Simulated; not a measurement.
# I6ZrCs2, r2SCAN: a self-consistent calculation at fixed positions

Program: an electronic-structure code (development build), plane waves with its own PAW datasets. The cell is a known structure type with other elements put in, then strained and with its atoms displaced. It was generated, and needn't be a real material.

## Input

Lengths are in Å, energies in eV and positions fractional. Keys for the starting density, mixing and convergence are left out.

```yaml
crystal:
  lattice:
    - [-0.042633, 5.947853, 5.861662]
    - [5.912467, -0.00254, 5.821569]
    - [5.94713, 5.942424, -0.037203]
  atoms:
    - { symbol: I, position: [0.738261, 0.229947, 0.23611] }
    - { symbol: I, position: [0.218247, 0.716829, 0.275322] }
    - { symbol: I, position: [0.255275, 0.796218, 0.716989] }
    - { symbol: I, position: [0.741968, 0.23869, 0.748989] }
    - { symbol: I, position: [0.214454, 0.225212, 0.807055] }
    - { symbol: I, position: [0.72293, 0.760586, 0.253137] }
    - { symbol: Zr, position: [0.971018, 0.008043, 0.997463] }
    - { symbol: Cs, position: [0.224563, 0.291024, 0.257335] }
    - { symbol: Cs, position: [0.704002, 0.733109, 0.835331] }
kpoints:
  mp_grid: { grid: [3, 3, 3], shift: [0.0, 0.0, 0.5] }
magnetization:
  spin_polarized: false
scf:
  occupations: { method: fermi_dirac, width: 0.0109 }
  lower_state_search: "off"
hamiltonian:
  pseudopotentials: { kind: paw }
  xc: r2scan
basis:
  ecutwfc: 500
```

## Result

- Free energy: -60747.7927 eV per cell, -6749.7547 eV per atom (its zero depends on the PAW datasets)
- Energy extrapolated to zero smearing: -60747.7927 eV per cell
- Valence electrons: 132
- k-points at the start of the run: 14
- Spin: not polarised

Electrons near each atom are the smooth valence density's integral over a sphere (radii in Å: I 1.40, Zr 1.40, Cs 1.40). The spheres may overlap, only waves up to 11 Å⁻¹ are summed, and the values aren't ionic charges.

| Atom | Electrons |
|---|---|
| I 1 | 15.17 |
| I 2 | 15.11 |
| I 3 | 15.12 |
| I 4 | 15.13 |
| I 5 | 15.17 |
| I 6 | 15.13 |
| Zr 7 | 9.79 |
| Cs 8 | 6.67 |
| Cs 9 | 6.67 |

Long-wave Fourier components of the smooth valence density, as its integral over the cell times exp(-iG·r), in electrons:

| h k l | d, Å | Re | Im |
|---|---|---|---|
| 1 0 0 | 6.869 | 10.4 | 1.94 |
| 0 0 1 | 6.860 | 14.0 | -1.91 |
| 0 1 0 | 6.806 | 15.0 | -0.83 |
| 1 1 1 | 6.803 | 16.8 | 2.28 |
| 0 1 1 | 5.951 | 26.8 | 0.07 |
| 1 0 1 | 5.946 | 25.2 | 6.44 |
| 1 1 0 | 5.860 | 25.1 | -1.70 |
| 1 -1 0 | 4.209 | -8.72 | 6.38 |
| 1 1 2 | 4.204 | -8.98 | -14.8 |
| 1 0 -1 | 4.203 | -7.96 | 4.75 |
| 2 1 1 | 4.175 | -7.25 | -8.17 |
| 0 1 -1 | 4.173 | -8.16 | -15.3 |
| 1 2 1 | 4.148 | -7.69 | 4.26 |
| 1 -1 -1 | 3.598 | 9.30 | 3.02 |

This state isn't known to be the ground state.
